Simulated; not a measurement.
# H2O6Na4, PBE: a self-consistent calculation at fixed positions

Program: an electronic-structure code (development build), plane waves with its own PAW datasets. The cell is a known structure type with other elements put in, at an estimated volume. It was generated, and needn't be a real material.

## Input

Lengths are in Å, energies in eV and positions fractional. Keys for the starting density, mixing and convergence are left out.

```yaml
crystal:
  lattice:
    - [0.0, 5.72475, 0.0]
    - [4.959231, -2.862375, 0.0]
    - [0.0, 0.0, -4.574094]
  atoms:
    - { symbol: H, position: [0.166, 0.0, 0.437] }
    - { symbol: H, position: [0.834, 0.0, 0.937] }
    - { symbol: O, position: [0.416, 0.26, 0.5] }
    - { symbol: O, position: [0.584, 0.74, 0.0] }
    - { symbol: O, position: [0.156, 0.74, 0.5] }
    - { symbol: O, position: [0.844, 0.26, 0.0] }
    - { symbol: Na, position: [0.505, 0.332, 0.0] }
    - { symbol: Na, position: [0.495, 0.668, 0.5] }
    - { symbol: Na, position: [0.173, 0.668, 0.0] }
    - { symbol: Na, position: [0.827, 0.332, 0.5] }
    - { symbol: O, position: [0.077, 0.0, 0.105] }
    - { symbol: O, position: [0.923, 0.0, 0.605] }
kpoints:
  mp_grid: { grid: [4, 4, 4], shift: [0.0, 0.0, 0.0] }
magnetization:
  spin_polarized: false
scf:
  occupations: { method: fermi_dirac, width: 0.1065 }
  lower_state_search: "off"
hamiltonian:
  pseudopotentials: { kind: paw }
  xc: pbe
basis:
  ecutwfc: 420
```

## Result

- Free energy: -9368.6843 eV per cell, -780.7237 eV per atom (its zero depends on the PAW datasets)
- Energy extrapolated to zero smearing: -9368.3434 eV per cell
- Valence electrons: 74
- k-points at the start of the run: 21
- Spin: not polarised

Electrons near each atom are the smooth valence density's integral over a sphere (radii in Å: H 0.66, O 0.95, Na 1.40). The spheres may overlap, only waves up to 11 Å⁻¹ are summed, and the values aren't ionic charges.

| Atom | Electrons |
|---|---|
| H 1 | 0.51 |
| H 2 | 0.51 |
| O 3 | 5.45 |
| O 4 | 5.45 |
| O 5 | 5.45 |
| O 6 | 5.45 |
| Na 7 | 8.64 |
| Na 8 | 8.64 |
| Na 9 | 8.64 |
| Na 10 | 8.64 |
| O 11 | 5.30 |
| O 12 | 5.30 |

Long-wave Fourier components of the smooth valence density, as its integral over the cell times exp(-iG·r), in electrons:

| h k l | d, Å | Re | Im |
|---|---|---|---|
| 0 1 0 | 4.959 | -4.50 | 0.00 |
| 1 0 0 | 4.958 | -1.44 | 0.00 |
| 1 -1 0 | 4.958 | -1.44 | 0.00 |
| 1 0 1 | 3.362 | -2.99 | -1.79 |
| 1 0 -1 | 3.362 | 2.99 | -1.79 |
| 1 -1 1 | 3.362 | -2.99 | -1.79 |
| 1 -1 -1 | 3.362 | 2.99 | -1.79 |
| 1 1 0 | 2.863 | 24.8 | 0.00 |
| 1 -2 0 | 2.863 | 24.8 | 0.00 |
| 2 -1 0 | 2.862 | -22.7 | 0.00 |
| 0 2 0 | 2.480 | -19.7 | 0.00 |
| 2 0 0 | 2.479 | 10.1 | 0.00 |
| 2 -2 0 | 2.479 | 10.1 | 0.00 |
| 1 1 1 | 2.427 | -2.27 | 7.13 |

This state isn't known to be the ground state.
